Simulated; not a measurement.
# Pr2Ge3Zn6, a composed functional +U: a self-consistent calculation at fixed positions

Program: an electronic-structure code (development build), plane waves with its own PAW datasets. The cell is a slab in vacuum. It was generated, and needn't be a real material.

## Input

Lengths are in Å, energies in eV and positions fractional. Keys for the starting density, mixing and convergence are left out.

```yaml
crystal:
  lattice:
    - [7.693064, 0.0, 0.0]
    - [-3.84782, 7.825848, 0.0]
    - [0.0, 0.0, 20.00235989]
  atoms:
    - { symbol: Pr, position: [0.462282, 0.909305, 0.57505014], spin: 2.0 }
    - { symbol: Pr, position: [0.699183, 0.401984, 0.46086099], spin: 2.0 }
    - { symbol: Ge, position: [0.403994, 0.025663, 0.42494986] }
    - { symbol: Ge, position: [0.688061, 0.746509, 0.49483422] }
    - { symbol: Ge, position: [0.090271, 0.57646, 0.5371169] }
    - { symbol: Zn, position: [0.719528, 0.02367, 0.43201802] }
    - { symbol: Zn, position: [0.396904, 0.510935, 0.55737085] }
    - { symbol: Zn, position: [0.040435, 0.81206, 0.47980985] }
    - { symbol: Zn, position: [0.265461, 0.15976, 0.51635249] }
    - { symbol: Zn, position: [0.92612, 0.024746, 0.55085196] }
    - { symbol: Zn, position: [0.055729, 0.300747, 0.48466515] }
kpoints:
  mp_grid: { grid: [3, 3, 1], shift: [0.0, 0.0, 0.0] }
magnetization:
  spin_polarized: true
scf:
  occupations: { method: fermi_dirac }
hamiltonian:
  pseudopotentials: { kind: paw }
  xc:
    exchange: { pbe: { weight: 1.0, kappa: 0.692, mu: 0.2181 } }
    correlation: pbe
  hubbard:
    projectors: all-electron-ortho-atomic
    sites: [{ species: Pr, l: f, u_eff: 4.1 }]
efield:
  axis: 3
  dipole_correction: true
basis:
  ecutwfc: 420
```

## Result

- Free energy: -46633.4884 eV per cell, -4239.4080 eV per atom (its zero depends on the PAW datasets)
- Energy extrapolated to zero smearing: -46633.3558 eV per cell
- Valence electrons: 140
- k-points at the start of the run: 5
- Spin: collinear
- Total spin moment of the cell: about 4.7 μB

Electrons near each atom are the smooth valence density's integral over a sphere (radii in Å: Pr 1.40, Ge 1.40, Zn 1.40). The spheres may overlap, only waves up to 11 Å⁻¹ are summed, and the values aren't ionic charges. The spin moments are the program's own, from other spheres that don't overlap.

| Atom | Electrons | Spin moment, μB |
|---|---|---|
| Pr 1 | 10.35 | 2.27 |
| Pr 2 | 10.30 | 2.10 |
| Ge 3 | 12.78 | 0.00 |
| Ge 4 | 12.96 | -0.01 |
| Ge 5 | 12.86 | -0.01 |
| Zn 6 | 11.12 | 0.00 |
| Zn 7 | 11.05 | 0.00 |
| Zn 8 | 11.18 | 0.00 |
| Zn 9 | 11.25 | 0.00 |
| Zn 10 | 11.23 | 0.01 |
| Zn 11 | 11.20 | 0.00 |

Long-wave Fourier components of the smooth valence density, as the integral over the cell of the density times exp(-iG·r), in electrons:

| h k l | d, Å | Re | Im |
|---|---|---|---|
| 0 0 1 | 20.002 | -132 | 0.66 |
| 0 0 2 | 10.001 | 110 | -1.36 |
| 0 1 0 | 7.826 | 19.1 | 4.21 |
| 0 1 1 | 7.288 | -21.4 | -11.1 |
| 0 1 -1 | 7.288 | -11.0 | 3.08 |
| 1 -1 0 | 6.905 | 1.01 | 7.59 |
| 1 0 0 | 6.904 | 0.81 | -3.30 |
| 0 0 3 | 6.668 | -80.3 | 2.16 |
| 1 -1 1 | 6.527 | -10.8 | -1.64 |
| 1 -1 -1 | 6.527 | 5.01 | -12.0 |
| 1 0 1 | 6.526 | 4.62 | 5.30 |
| 1 0 -1 | 6.526 | -10.7 | 0.83 |
| 0 1 2 | 6.163 | 17.6 | 16.2 |
| 0 1 -2 | 6.163 | -0.22 | -9.07 |

A later search on this cell and these settings reached a lower state, so the state above isn't the ground state. An open f shell has many self-consistent states, and a run often ends in a higher one.
